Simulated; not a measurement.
# Hg2Ce2Cs2Se6, revPBE: a self-consistent calculation at fixed positions

Program: an electronic-structure code (development build), plane waves with its own PAW datasets. The cell matches entry 4313797 of the Crystallography Open Database, at 1.003 times its volume per atom.

## Input

Lengths are in Å, energies in eV and positions fractional. Keys for the starting density, mixing and convergence are left out.

```yaml
crystal:
  lattice:
    - [2.1878167, 7.88963163, 0.0]
    - [2.1878167, -7.88963163, 0.0]
    - [0.0, 0.0, -11.32626384]
  atoms:
    - { symbol: Hg, position: [0.45588, 0.54412, 0.75] }
    - { symbol: Hg, position: [0.54412, 0.45588, 0.25] }
    - { symbol: Ce, position: [0.0, 0.0, 0.0], spin: 1.0 }
    - { symbol: Ce, position: [0.0, 0.0, 0.5], spin: 1.0 }
    - { symbol: Cs, position: [0.74296, 0.25704, 0.75] }
    - { symbol: Cs, position: [0.25704, 0.74296, 0.25] }
    - { symbol: Se, position: [0.37457, 0.62543, 0.94952] }
    - { symbol: Se, position: [0.62543, 0.37457, 0.44952] }
    - { symbol: Se, position: [0.62543, 0.37457, 0.05048] }
    - { symbol: Se, position: [0.37457, 0.62543, 0.55048] }
    - { symbol: Se, position: [0.06201, 0.93799, 0.75] }
    - { symbol: Se, position: [0.93799, 0.06201, 0.25] }
kpoints:
  mp_grid: { grid: [4, 4, 2], shift: [0.5, 0.5, 0.5] }
magnetization:
  spin_polarized: true
scf:
  occupations: { method: fermi_dirac, width: 0.142 }
hamiltonian:
  pseudopotentials: { kind: paw }
  xc: revpbe
basis:
  ecutwfc: 420
```

## Result

- Free energy: -85023.2061 eV per cell, -7085.2672 eV per atom (its zero depends on the PAW datasets)
- Energy extrapolated to zero smearing: -85022.8525 eV per cell
- Valence electrons: 178
- k-points at the start of the run: 6
- Spin: collinear
- Total spin moment of the cell: about 1.9 μB

Electrons near each atom are the smooth valence density's integral over a sphere (radii in Å: Hg 1.40, Ce 1.40, Cs 1.40, Se 1.40). The spheres may overlap, only waves up to 11 Å⁻¹ are summed, and the values aren't ionic charges. The spin moments are the program's own, from other spheres that don't overlap.

| Atom | Electrons | Spin moment, μB |
|---|---|---|
| Hg 1 | 18.63 | 0.00 |
| Hg 2 | 18.63 | 0.00 |
| Ce 3 | 9.29 | 0.93 |
| Ce 4 | 9.29 | 0.93 |
| Cs 5 | 6.71 | 0.00 |
| Cs 6 | 6.71 | 0.00 |
| Se 7 | 15.07 | -0.01 |
| Se 8 | 15.07 | -0.01 |
| Se 9 | 15.07 | -0.01 |
| Se 10 | 15.07 | -0.01 |
| Se 11 | 15.08 | -0.01 |
| Se 12 | 15.08 | -0.01 |

Long-wave Fourier components of the smooth valence density, as its integral over the cell times exp(-iG·r), in electrons:

| h k l | d, Å | Re | Im |
|---|---|---|---|
| 1 -1 0 | 7.890 | 58.0 | 0.00 |
| 1 -1 1 | 6.474 | -15.3 | 0.00 |
| 1 -1 -1 | 6.474 | 15.3 | 0.00 |
| 0 0 2 | 5.663 | -12.0 | 0.00 |
| 1 -1 2 | 4.601 | -20.7 | 0.00 |
| 1 -1 -2 | 4.601 | -20.7 | 0.00 |
| 0 1 0 | 4.216 | -28.8 | 0.00 |
| 1 0 0 | 4.216 | -28.8 | 0.00 |
| 0 1 1 | 3.952 | -19.9 | 0.00 |
| 0 1 -1 | 3.952 | 19.9 | 0.00 |
| 1 0 1 | 3.952 | 19.9 | 0.00 |
| 1 0 -1 | 3.952 | -19.9 | 0.00 |
| 2 -2 0 | 3.945 | -14.9 | 0.00 |
| 2 -2 1 | 3.725 | -2.50 | 0.00 |

This state isn't known to be the ground state. An open f shell has many self-consistent states, and a run often ends in a higher one.
